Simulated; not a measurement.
# Mn2Al2F10, PBE: a self-consistent calculation at fixed positions

Program: an electronic-structure code (development build), plane waves with its own PAW datasets. The cell is strained, with displaced atoms. It was generated, and needn't be a real material.

## Input

Lengths are in Å, energies in eV and positions fractional. Keys for the starting density, mixing and convergence are left out.

```yaml
crystal:
  lattice:
    - [3.375922, 0.047134, 0.068201]
    - [1.623159, -4.917056, 0.128418]
    - [-0.181497, 0.182566, -9.907816]
  atoms:
    - { symbol: Mn, position: [0.491108, 0.999368, 0.996117] }
    - { symbol: Mn, position: [0.482894, 0.009354, 0.477714] }
    - { symbol: Al, position: [0.172191, 0.56784, 0.752599] }
    - { symbol: Al, position: [0.790468, 0.405629, 0.241499] }
    - { symbol: F, position: [0.321277, 0.356996, 0.900835] }
    - { symbol: F, position: [0.692468, 0.675168, 0.400879] }
    - { symbol: F, position: [0.736482, 0.64988, 0.11611] }
    - { symbol: F, position: [0.298111, 0.338231, 0.624775] }
    - { symbol: F, position: [0.130864, 0.847857, 0.882464] }
    - { symbol: F, position: [0.945961, 0.158184, 0.395223] }
    - { symbol: F, position: [0.911594, 0.166857, 0.11685] }
    - { symbol: F, position: [0.063753, 0.828506, 0.615105] }
    - { symbol: F, position: [0.719819, 0.586693, 0.756671] }
    - { symbol: F, position: [0.280615, 0.438693, 0.252973] }
kpoints:
  mp_grid: { grid: [6, 4, 2], shift: [0.5, 0.5, 0.0] }
magnetization:
  spin_polarized: false
scf:
  occupations: { method: fermi_dirac }
  lower_state_search: "off"
hamiltonian:
  pseudopotentials: { kind: paw }
  xc: pbe
total_charge: -2
basis:
  ecutwfc: 420
```

## Result

- Free energy: -16945.6906 eV per cell, -1210.4065 eV per atom (its zero depends on the PAW datasets)
- Energy extrapolated to zero smearing: -16945.5215 eV per cell
- Valence electrons: 108
- k-points at the start of the run: 24
- Spin: not polarised

Electrons near each atom are the smooth valence density's integral over a sphere (radii in Å: Mn 1.40, Al 1.40, F 0.96). The spheres may overlap, only waves up to 11 Å⁻¹ are summed, and the values aren't ionic charges.

| Atom | Electrons |
|---|---|
| Mn 1 | 14.67 |
| Mn 2 | 15.05 |
| Al 3 | 6.18 |
| Al 4 | 5.33 |
| F 5 | 6.79 |
| F 6 | 6.82 |
| F 7 | 6.80 |
| F 8 | 6.84 |
| F 9 | 6.81 |
| F 10 | 6.79 |
| F 11 | 6.84 |
| F 12 | 6.76 |
| F 13 | 6.95 |
| F 14 | 6.92 |

Long-wave Fourier components of the smooth valence density, as its integral over the cell times exp(-iG·r), in electrons:

| h k l | d, Å | Re | Im |
|---|---|---|---|
| 0 0 1 | 9.897 | 0.32 | -1.01 |
| 0 0 2 | 4.948 | 18.2 | 4.04 |
| 0 1 0 | 4.937 | 11.2 | 0.46 |
| 0 1 -1 | 4.487 | 6.27 | 1.11 |
| 0 1 1 | 4.351 | -8.70 | -1.67 |
| 0 1 -2 | 3.564 | 34.3 | -5.80 |
| 0 1 2 | 3.430 | 31.9 | 3.18 |
| 0 0 3 | 3.299 | -0.14 | -4.85 |
| 1 0 0 | 3.220 | -11.1 | -2.84 |
| 1 1 0 | 3.165 | -19.6 | -1.19 |
| 1 0 -1 | 3.085 | -11.8 | -0.08 |
| 1 1 -1 | 3.058 | 8.94 | -1.95 |
| 1 0 1 | 3.040 | 9.00 | -0.26 |
| 1 1 1 | 2.972 | -6.14 | 1.66 |

This state isn't known to be the ground state.
